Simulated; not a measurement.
# CuKNa2Br2, PBE: a self-consistent calculation at fixed positions

Program: an electronic-structure code (development build), plane waves with its own PAW datasets. The cell is a known structure type with other elements put in, then strained and with its atoms displaced. It was generated, and needn't be a real material.

## Input

Lengths are in Å, energies in eV and positions fractional. Keys for the starting density, mixing and convergence are left out.

```yaml
crystal:
  lattice:
    - [-0.016661, 4.81629, -0.076879]
    - [4.815924, -0.016661, 0.01688]
    - [2.378388, 2.496566, -6.133731]
  atoms:
    - { symbol: Cu, position: [0.996658, 0.996223, 0.003885] }
    - { symbol: K, position: [0.579665, 0.582087, 0.843191] }
    - { symbol: Na, position: [0.266726, 0.773104, 0.462428] }
    - { symbol: Na, position: [0.770922, 0.262243, 0.473321] }
    - { symbol: Br, position: [0.83334, 0.829709, 0.334405] }
    - { symbol: Br, position: [0.156091, 0.157386, 0.686542] }
kpoints:
  mp_grid: { grid: [4, 4, 3], shift: [0.0, 0.0, 0.5] }
magnetization:
  spin_polarized: false
scf:
  occupations: { method: fermi_dirac }
  lower_state_search: "off"
hamiltonian:
  pseudopotentials: { kind: paw }
  xc: pbe
basis:
  ecutwfc: 420
```

## Result

- Free energy: -16701.1926 eV per cell, -2783.5321 eV per atom (its zero depends on the PAW datasets)
- Energy extrapolated to zero smearing: -16701.1557 eV per cell
- Valence electrons: 60
- k-points at the start of the run: 26
- Spin: not polarised

Electrons near each atom are the smooth valence density's integral over a sphere (radii in Å: Cu 1.40, K 1.40, Na 1.40, Br 1.40). The spheres may overlap, only waves up to 11 Å⁻¹ are summed, and the values aren't ionic charges.

| Atom | Electrons |
|---|---|
| Cu 1 | 19.39 |
| K 2 | 7.88 |
| Na 3 | 8.52 |
| Na 4 | 8.51 |
| Br 5 | 6.61 |
| Br 6 | 6.70 |

Long-wave Fourier components of the smooth valence density, as its integral over the cell times exp(-iG·r), in electrons:

| h k l | d, Å | Re | Im |
|---|---|---|---|
| 0 0 1 | 6.101 | 1.06 | 2.76 |
| 1 0 1 | 4.528 | 15.0 | -3.34 |
| 0 1 0 | 4.490 | 16.2 | 3.77 |
| 0 1 1 | 4.469 | 15.7 | -3.11 |
| 1 0 0 | 4.431 | 15.9 | 3.62 |
| 1 -1 0 | 3.416 | 14.0 | 0.08 |
| 1 1 1 | 3.393 | 13.9 | 0.57 |
| 1 0 2 | 3.157 | 9.18 | -4.62 |
| 0 1 -1 | 3.118 | 7.46 | 5.43 |
| 0 1 2 | 3.097 | 7.68 | -4.99 |
| 1 0 -1 | 3.059 | 8.59 | 4.99 |
| 0 0 2 | 3.051 | 21.7 | 9.66 |
| 1 -1 1 | 3.016 | 27.5 | 6.62 |
| 1 1 2 | 2.988 | 27.8 | 6.48 |

This state isn't known to be the ground state.
